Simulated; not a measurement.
# Zr2Se6, PBE: a self-consistent calculation at fixed positions

Program: an electronic-structure code (development build), plane waves with its own PAW datasets. The cell is a crystal's, with a point defect. It was generated, and needn't be a real material.

## Input

Lengths are in Å, energies in eV and positions fractional. Keys for the starting density, mixing and convergence are left out.

```yaml
crystal:
  lattice:
    - [5.469152, -0.007244, -0.051473]
    - [-0.005048, 3.872965, -0.015422]
    - [-1.336099, -0.036676, 9.699069]
  atoms:
    - { symbol: Zr, position: [0.87332, 0.67446, 0.177521] }
    - { symbol: Se, position: [0.07892, 0.303212, 0.819713] }
    - { symbol: Se, position: [0.46024, 0.749288, 0.167179] }
    - { symbol: Se, position: [0.531093, 0.236303, 0.821621] }
    - { symbol: Zr, position: [0.644703, 0.280092, 0.358291] }
    - { symbol: Se, position: [0.281535, 0.776721, 0.643195] }
    - { symbol: Se, position: [0.764714, 0.752975, 0.541222] }
    - { symbol: Se, position: [0.230691, 0.229677, 0.469941] }
kpoints:
  mp_grid: { grid: [4, 5, 2], shift: [0.0, 0.5, 0.0] }
magnetization:
  spin_polarized: true
scf:
  occupations: { method: gaussian, width: 0.015 }
hamiltonian:
  pseudopotentials: { kind: paw }
  xc: pbe
total_charge: 2
basis:
  ecutwfc: 420
```

## Result

- Free energy: -41199.8323 eV per cell, -5149.9790 eV per atom (its zero depends on the PAW datasets)
- Energy extrapolated to zero smearing: -41199.8320 eV per cell
- Valence electrons: 118
- k-points at the start of the run: 22
- Spin: collinear
- Total spin moment of the cell: about 1.4 μB

Electrons near each atom are the smooth valence density's integral over a sphere (radii in Å: Zr 1.40, Se 1.40). The spheres may overlap, only waves up to 11 Å⁻¹ are summed, and the values aren't ionic charges. The spin moments are the program's own, from other spheres that don't overlap.

| Atom | Electrons | Spin moment, μB |
|---|---|---|
| Zr 1 | 9.97 | 0.30 |
| Se 2 | 14.62 | 0.04 |
| Se 3 | 15.20 | -0.01 |
| Se 4 | 14.64 | 0.01 |
| Zr 5 | 10.01 | 0.27 |
| Se 6 | 14.66 | 0.06 |
| Se 7 | 14.90 | -0.03 |
| Se 8 | 14.91 | 0.00 |

Long-wave Fourier components of the smooth valence density, as its integral over the cell times exp(-iG·r), in electrons:

| h k l | d, Å | Re | Im |
|---|---|---|---|
| 0 0 1 | 9.686 | -20.7 | 8.95 |
| 1 0 0 | 5.411 | -14.1 | -6.87 |
| 1 0 -1 | 5.048 | -18.6 | -3.74 |
| 0 0 2 | 4.843 | -9.71 | -3.77 |
| 1 0 1 | 4.455 | 12.7 | 10.1 |
| 1 0 -2 | 3.902 | 9.97 | -1.88 |
| 0 1 0 | 3.873 | -3.99 | -0.04 |
| 0 1 -1 | 3.606 | -21.8 | -6.75 |
| 0 1 1 | 3.586 | 12.4 | -1.43 |
| 1 0 2 | 3.373 | 4.67 | 4.62 |
| 0 0 3 | 3.229 | -41.4 | 0.00 |
| 1 -1 0 | 3.155 | 5.30 | 0.17 |
| 1 1 0 | 3.144 | -16.2 | -8.28 |
| 1 1 -1 | 3.074 | 14.0 | -0.22 |

This state isn't known to be the ground state.
